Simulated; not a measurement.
# Pt4In2Nd4, PBE: a self-consistent calculation at fixed positions

Program: an electronic-structure code (development build), plane waves with its own PAW datasets. The cell is a known structure type with other elements put in, then strained and with its atoms displaced. It was generated, and needn't be a real material.

## Input

Lengths are in Å, energies in eV and positions fractional. Keys for the starting density, mixing and convergence are left out.

```yaml
crystal:
  lattice:
    - [5.392623, 3.105103, 0.110333]
    - [5.164489, -2.714038, 0.266208]
    - [1.648552, 0.282432, -8.262664]
  atoms:
    - { symbol: Pt, position: [0.26617, 0.003187, 0.012051] }
    - { symbol: Pt, position: [0.015781, 0.738487, 0.506396] }
    - { symbol: Pt, position: [0.739301, 0.009895, 0.99986] }
    - { symbol: Pt, position: [0.009985, 0.282863, 0.491492] }
    - { symbol: In, position: [0.124489, 0.865918, 0.748883] }
    - { symbol: In, position: [0.867834, 0.133908, 0.245107] }
    - { symbol: Nd, position: [0.499816, 0.201869, 0.643012] }
    - { symbol: Nd, position: [0.779236, 0.528567, 0.84066] }
    - { symbol: Nd, position: [0.507595, 0.772346, 0.35141] }
    - { symbol: Nd, position: [0.214774, 0.501962, 0.150657] }
kpoints:
  mp_grid: { grid: [4, 4, 2], shift: [0.0, 0.5, 0.5] }
magnetization:
  spin_polarized: false
scf:
  occupations: { method: fermi_dirac }
  lower_state_search: "off"
hamiltonian:
  pseudopotentials: { kind: paw }
  xc: pbe
basis:
  ecutwfc: 420
```

## Result

- Free energy: -90613.3729 eV per cell, -9061.3373 eV per atom (its zero depends on the PAW datasets)
- Energy extrapolated to zero smearing: -90612.0623 eV per cell
- Valence electrons: 154
- k-points at the start of the run: 16
- Spin: not polarised

Electrons near each atom are the smooth valence density's integral over a sphere (radii in Å: Pt 1.40, In 1.40, Nd 1.40). The spheres may overlap, only waves up to 11 Å⁻¹ are summed, and the values aren't ionic charges.

| Atom | Electrons |
|---|---|
| Pt 1 | 16.90 |
| Pt 2 | 16.99 |
| Pt 3 | 16.93 |
| Pt 4 | 16.91 |
| In 5 | 11.62 |
| In 6 | 11.63 |
| Nd 7 | 11.47 |
| Nd 8 | 11.46 |
| Nd 9 | 11.47 |
| Nd 10 | 11.48 |

Long-wave Fourier components of the smooth valence density, as its integral over the cell times exp(-iG·r), in electrons:

| h k l | d, Å | Re | Im |
|---|---|---|---|
| 0 0 1 | 8.306 | -0.89 | -1.37 |
| 1 0 0 | 5.213 | 25.6 | -1.50 |
| 1 1 0 | 5.205 | 4.67 | 1.34 |
| 0 1 0 | 4.932 | 23.7 | 1.37 |
| 1 1 1 | 4.761 | -1.01 | -1.60 |
| 1 0 1 | 4.697 | -19.1 | 2.29 |
| 0 1 1 | 4.292 | 16.3 | -0.64 |
| 0 1 -1 | 4.191 | 21.9 | -0.68 |
| 1 0 -1 | 4.179 | -15.0 | 1.73 |
| 0 0 2 | 4.153 | 24.3 | -2.94 |
| 1 1 -1 | 4.128 | 4.20 | 1.79 |
| 1 1 2 | 3.528 | 9.81 | 0.58 |
| 1 0 2 | 3.475 | -2.61 | -3.08 |
| 0 1 2 | 3.220 | 0.96 | -4.86 |

This state isn't known to be the ground state.
